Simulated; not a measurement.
# Ti3Mn3Ge3, LDA: a self-consistent calculation at fixed positions

Program: an electronic-structure code (development build), plane waves with its own PAW datasets. The cell is a known structure type with other elements put in, at an estimated volume. It was generated, and needn't be a real material.

## Input

Lengths are in Å, energies in eV and positions fractional. Keys for the starting density, mixing and convergence are left out.

```yaml
crystal:
  lattice:
    - [6.54603232, 0.0, 0.0]
    - [-3.27301616, 5.66903418, 0.0]
    - [0.0, 0.0, 3.6678795]
  atoms:
    - { symbol: Ti, position: [0.2585, 0.0, 0.5] }
    - { symbol: Ti, position: [0.7415, 0.7415, 0.5] }
    - { symbol: Ti, position: [0.0, 0.2585, 0.5] }
    - { symbol: Mn, position: [0.5863, 0.0, 0.0] }
    - { symbol: Mn, position: [0.4137, 0.4137, 0.0] }
    - { symbol: Mn, position: [0.0, 0.5863, 0.0] }
    - { symbol: Ge, position: [0.33333, 0.66667, 0.5] }
    - { symbol: Ge, position: [0.66667, 0.33333, 0.5] }
    - { symbol: Ge, position: [0.0, 0.0, 0.0] }
kpoints:
  mp_grid: { grid: [3, 3, 5], shift: [0.0, 0.0, 0.5] }
magnetization:
  spin_polarized: true
  magnetic_field: -12.99
scf:
  occupations: { method: cold, width: 0.045 }
hamiltonian:
  pseudopotentials: { kind: paw }
  xc: lda
basis:
  ecutwfc: 420
```

## Result

- Free energy: -31522.5784 eV per cell, -3502.5087 eV per atom (its zero depends on the PAW datasets)
- Energy extrapolated to zero smearing: -31522.5787 eV per cell
- Valence electrons: 123
- k-points at the start of the run: 9
- Spin: collinear
- Total spin moment of the cell: about -7.7 μB

Electrons near each atom are the smooth valence density's integral over a sphere (radii in Å: Ti 1.40, Mn 1.40, Ge 1.40). The spheres may overlap, only waves up to 11 Å⁻¹ are summed, and the values aren't ionic charges. The spin moments are the program's own, from other spheres that don't overlap.

| Atom | Electrons | Spin moment, μB |
|---|---|---|
| Ti 1 | 11.22 | 0.18 |
| Ti 2 | 11.22 | 0.18 |
| Ti 3 | 11.22 | 0.18 |
| Mn 4 | 14.35 | -2.87 |
| Mn 5 | 14.35 | -2.87 |
| Mn 6 | 14.35 | -2.87 |
| Ge 7 | 13.43 | 0.04 |
| Ge 8 | 13.43 | 0.04 |
| Ge 9 | 13.64 | 0.01 |

Long-wave Fourier components of the smooth valence density, as the integral over the cell of the density times exp(-iG·r), in electrons:

| h k l | d, Å | Re | Im |
|---|---|---|---|
| 0 1 0 | 5.669 | -0.36 | 0.00 |
| 1 0 0 | 5.669 | -0.36 | 0.00 |
| 1 -1 0 | 5.669 | -0.36 | 0.00 |
| 0 0 1 | 3.668 | -1.36 | 0.00 |
| 2 -1 0 | 3.273 | 8.33 | -4.51 |
| 1 1 0 | 3.273 | 8.33 | 4.51 |
| 1 -2 0 | 3.273 | 8.33 | 4.51 |
| 0 1 1 | 3.079 | 5.51 | 0.00 |
| 0 1 -1 | 3.079 | 5.51 | 0.00 |
| 1 0 1 | 3.079 | 5.51 | 0.00 |
| 1 0 -1 | 3.079 | 5.51 | 0.00 |
| 1 -1 1 | 3.079 | 5.51 | 0.00 |
| 1 -1 -1 | 3.079 | 5.51 | 0.00 |
| 0 2 0 | 2.834 | 12.6 | 0.00 |

This state isn't known to be the ground state.
